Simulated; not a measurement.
# O2Pa2Br6, r2SCAN: a self-consistent calculation at fixed positions

Program: an electronic-structure code (development build), plane waves with its own PAW datasets. The cell matches entry 2106490 of the Crystallography Open Database, at 0.979 times its volume per atom.

## Input

Lengths are in Å, energies in eV and positions fractional. Keys for the starting density, mixing and convergence are left out.

```yaml
crystal:
  lattice:
    - [0.0, 3.843378, 0.0]
    - [8.395164, -1.921689, 0.0]
    - [3.72056, 0.0, -8.487758]
  atoms:
    - { symbol: O, position: [0.731, 0.462, 0.579] }
    - { symbol: O, position: [0.269, 0.538, 0.421] }
    - { symbol: Pa, position: [0.196, 0.392, 0.6849] }
    - { symbol: Pa, position: [0.804, 0.608, 0.3151] }
    - { symbol: Br, position: [0.33, 0.66, 0.7505] }
    - { symbol: Br, position: [0.67, 0.34, 0.2495] }
    - { symbol: Br, position: [0.6169, 0.2338, 0.9341] }
    - { symbol: Br, position: [0.3831, 0.7662, 0.0659] }
    - { symbol: Br, position: [0.0479, 0.0958, 0.6497] }
    - { symbol: Br, position: [0.9521, 0.9042, 0.3503] }
kpoints:
  mp_grid: { grid: [5, 3, 2], shift: [0.5, 0.0, 0.5] }
magnetization:
  spin_polarized: false
scf:
  occupations: { method: fermi_dirac }
  lower_state_search: "off"
hamiltonian:
  pseudopotentials: { kind: paw }
  xc: r2scan
basis:
  ecutwfc: 500
```

## Result

- Free energy: -45226.5376 eV per cell, -4522.6538 eV per atom (its zero depends on the PAW datasets)
- Energy extrapolated to zero smearing: -45226.5376 eV per cell
- Valence electrons: 80
- k-points at the start of the run: 15
- Spin: not polarised

Electrons near each atom are the smooth valence density's integral over a sphere (radii in Å: O 0.95, Pa 1.40, Br 1.40). The spheres may overlap, only waves up to 11 Å⁻¹ are summed, and the values aren't ionic charges.

| Atom | Electrons |
|---|---|
| O 1 | 5.89 |
| O 2 | 5.89 |
| Pa 3 | 9.90 |
| Pa 4 | 9.90 |
| Br 5 | 6.18 |
| Br 6 | 6.18 |
| Br 7 | 6.14 |
| Br 8 | 6.14 |
| Br 9 | 6.14 |
| Br 10 | 6.14 |

Long-wave Fourier components of the smooth valence density, as its integral over the cell times exp(-iG·r), in electrons:

| h k l | d, Å | Re | Im |
|---|---|---|---|
| 0 0 1 | 8.488 | -14.9 | 0.00 |
| 0 1 0 | 7.689 | -23.0 | 0.00 |
| 0 1 1 | 7.354 | 25.1 | 0.00 |
| 0 1 -1 | 4.817 | -0.56 | 0.00 |
| 0 1 2 | 4.572 | -1.41 | 0.00 |
| 0 0 2 | 4.244 | -10.1 | 0.00 |
| 0 2 1 | 4.191 | -18.6 | 0.00 |
| 0 2 0 | 3.845 | 3.34 | 0.00 |
| 1 0 0 | 3.729 | 0.93 | 0.00 |
| 1 -1 0 | 3.729 | 0.93 | 0.00 |
| 0 2 2 | 3.677 | 7.22 | 0.00 |
| 1 0 1 | 3.543 | 2.20 | 0.00 |
| 1 -1 -1 | 3.543 | 2.20 | 0.00 |
| 1 0 -1 | 3.298 | -19.3 | 0.00 |

This state isn't known to be the ground state.
